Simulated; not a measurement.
# Ge2Co4, r2SCAN: a self-consistent calculation at fixed positions

Program: an electronic-structure code (development build), plane waves with its own PAW datasets. The cell is a known structure type with other elements put in, at an estimated volume. It was generated, and needn't be a real material.

## Input

Lengths are in Å, energies in eV and positions fractional. Keys for the starting density, mixing and convergence are left out.

```yaml
crystal:
  lattice:
    - [3.890904, 0.0, 0.0]
    - [-1.945452, 3.369623, 0.0]
    - [0.0, 0.0, 4.905057]
  atoms:
    - { symbol: Ge, position: [0.3333, 0.6667, 0.25] }
    - { symbol: Ge, position: [0.6666, 0.3333, 0.75] }
    - { symbol: Co, position: [0.3333, 0.6667, 0.75] }
    - { symbol: Co, position: [0.6666, 0.3333, 0.25] }
    - { symbol: Co, position: [0.0, 0.0, 0.0] }
    - { symbol: Co, position: [0.0, 0.0, 0.5] }
kpoints:
  mp_grid: { grid: [5, 5, 4], shift: [0.0, 0.0, 0.5] }
magnetization:
  spin_polarized: true
  magnetic_field: -32.43
scf:
  occupations: { method: fermi_dirac }
hamiltonian:
  pseudopotentials: { kind: paw }
  xc: r2scan
basis:
  ecutwfc: 500
```

## Result

- Free energy: -29131.3844 eV per cell, -4855.2307 eV per atom (its zero depends on the PAW datasets)
- Energy extrapolated to zero smearing: -29131.2877 eV per cell
- Valence electrons: 96
- k-points at the start of the run: 18
- Spin: collinear
- Total spin moment of the cell: about -2.7 μB

Electrons near each atom are the smooth valence density's integral over a sphere (radii in Å: Ge 1.40, Co 1.39). The spheres may overlap, only waves up to 11 Å⁻¹ are summed, and the values aren't ionic charges. The spin moments are the program's own, from other spheres that don't overlap.

| Atom | Electrons | Spin moment, μB |
|---|---|---|
| Ge 1 | 13.81 | 0.02 |
| Ge 2 | 13.81 | 0.02 |
| Co 3 | 17.53 | -0.28 |
| Co 4 | 17.53 | -0.28 |
| Co 5 | 17.25 | -1.20 |
| Co 6 | 17.25 | -1.20 |

Long-wave Fourier components of the smooth valence density, as its integral over the cell times exp(-iG·r), in electrons:

| h k l | d, Å | Re | Im |
|---|---|---|---|
| 0 1 0 | 3.370 | 3.02 | 0.00 |
| 1 0 0 | 3.370 | 3.01 | -0.01 |
| 1 -1 0 | 3.370 | 3.01 | -0.01 |
| 0 1 1 | 2.777 | -5.06 | 0.00 |
| 0 1 -1 | 2.777 | 5.06 | 0.00 |
| 1 0 1 | 2.777 | 5.05 | 0.00 |
| 1 0 -1 | 2.777 | -5.05 | 0.00 |
| 1 -1 1 | 2.777 | -5.05 | 0.00 |
| 1 -1 -1 | 2.777 | 5.05 | 0.00 |
| 0 0 2 | 2.453 | -17.2 | 0.00 |
| 0 1 2 | 1.983 | 35.7 | 0.00 |
| 0 1 -2 | 1.983 | 35.7 | 0.00 |
| 1 0 2 | 1.983 | 35.8 | 0.01 |
| 1 0 -2 | 1.983 | 35.8 | 0.01 |

This state isn't known to be the ground state.
